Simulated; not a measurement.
# Cl4Re2, PBE: a self-consistent calculation at fixed positions

Program: an electronic-structure code (development build), plane waves with its own PAW datasets. The cell is a slab in vacuum. It was generated, and needn't be a real material.

## Input

Lengths are in Å, energies in eV and positions fractional. Keys for the starting density, mixing and convergence are left out.

```yaml
crystal:
  lattice:
    - [5.569602, 0.0, 0.0]
    - [0.035476, 5.65549, 0.0]
    - [0.0, 0.0, 14.383855]
  atoms:
    - { symbol: Cl, position: [0.06989, 0.153673, 0.046786] }
    - { symbol: Cl, position: [0.552565, 0.266632, 0.220615] }
    - { symbol: Cl, position: [0.999228, 0.666001, 0.24212] }
    - { symbol: Cl, position: [0.544694, 0.700463, 0.046408] }
    - { symbol: Re, position: [0.79572, 0.438476, 0.311274] }
    - { symbol: Re, position: [0.313664, 0.477151, 0.332926] }
kpoints:
  mp_grid: { grid: [3, 3, 1], shift: [0.5, 0.0, 0.0] }
magnetization:
  spin_polarized: false
scf:
  occupations: { method: fermi_dirac }
  lower_state_search: "off"
hamiltonian:
  pseudopotentials: { kind: paw }
  xc: pbe
basis:
  ecutwfc: 420
```

## Result

- Free energy: -26043.9006 eV per cell, -4340.6501 eV per atom (its zero depends on the PAW datasets)
- Energy extrapolated to zero smearing: -26043.6629 eV per cell
- Valence electrons: 58
- k-points at the start of the run: 5
- Spin: not polarised

Electrons near each atom are the smooth valence density's integral over a sphere (radii in Å: Cl 1.28, Re 1.40). The spheres may overlap, only waves up to 11 Å⁻¹ are summed, and the values aren't ionic charges.

| Atom | Electrons |
|---|---|
| Cl 1 | 5.92 |
| Cl 2 | 6.37 |
| Cl 3 | 6.59 |
| Cl 4 | 5.92 |
| Re 5 | 14.05 |
| Re 6 | 13.30 |

Long-wave Fourier components of the smooth valence density, as its integral over the cell times exp(-iG·r), in electrons:

| h k l | d, Å | Re | Im |
|---|---|---|---|
| 0 0 1 | 14.384 | 2.18 | -43.2 |
| 0 0 2 | 7.192 | -17.5 | 11.0 |
| 0 1 0 | 5.655 | -25.6 | -6.43 |
| 1 0 0 | 5.569 | -1.35 | 1.49 |
| 0 1 1 | 5.263 | 5.16 | 26.1 |
| 0 1 -1 | 5.263 | 17.4 | -21.0 |
| 1 0 1 | 5.194 | 2.66 | 1.29 |
| 1 0 -1 | 5.194 | -2.50 | 0.00 |
| 0 0 3 | 4.795 | 25.5 | 6.17 |
| 0 1 2 | 4.446 | 20.4 | -12.3 |
| 0 1 -2 | 4.446 | 13.8 | 21.7 |
| 1 0 2 | 4.404 | 0.69 | -4.77 |
| 1 0 -2 | 4.404 | -2.35 | -4.31 |
| 1 1 0 | 3.981 | 4.10 | -1.84 |

This state isn't known to be the ground state.
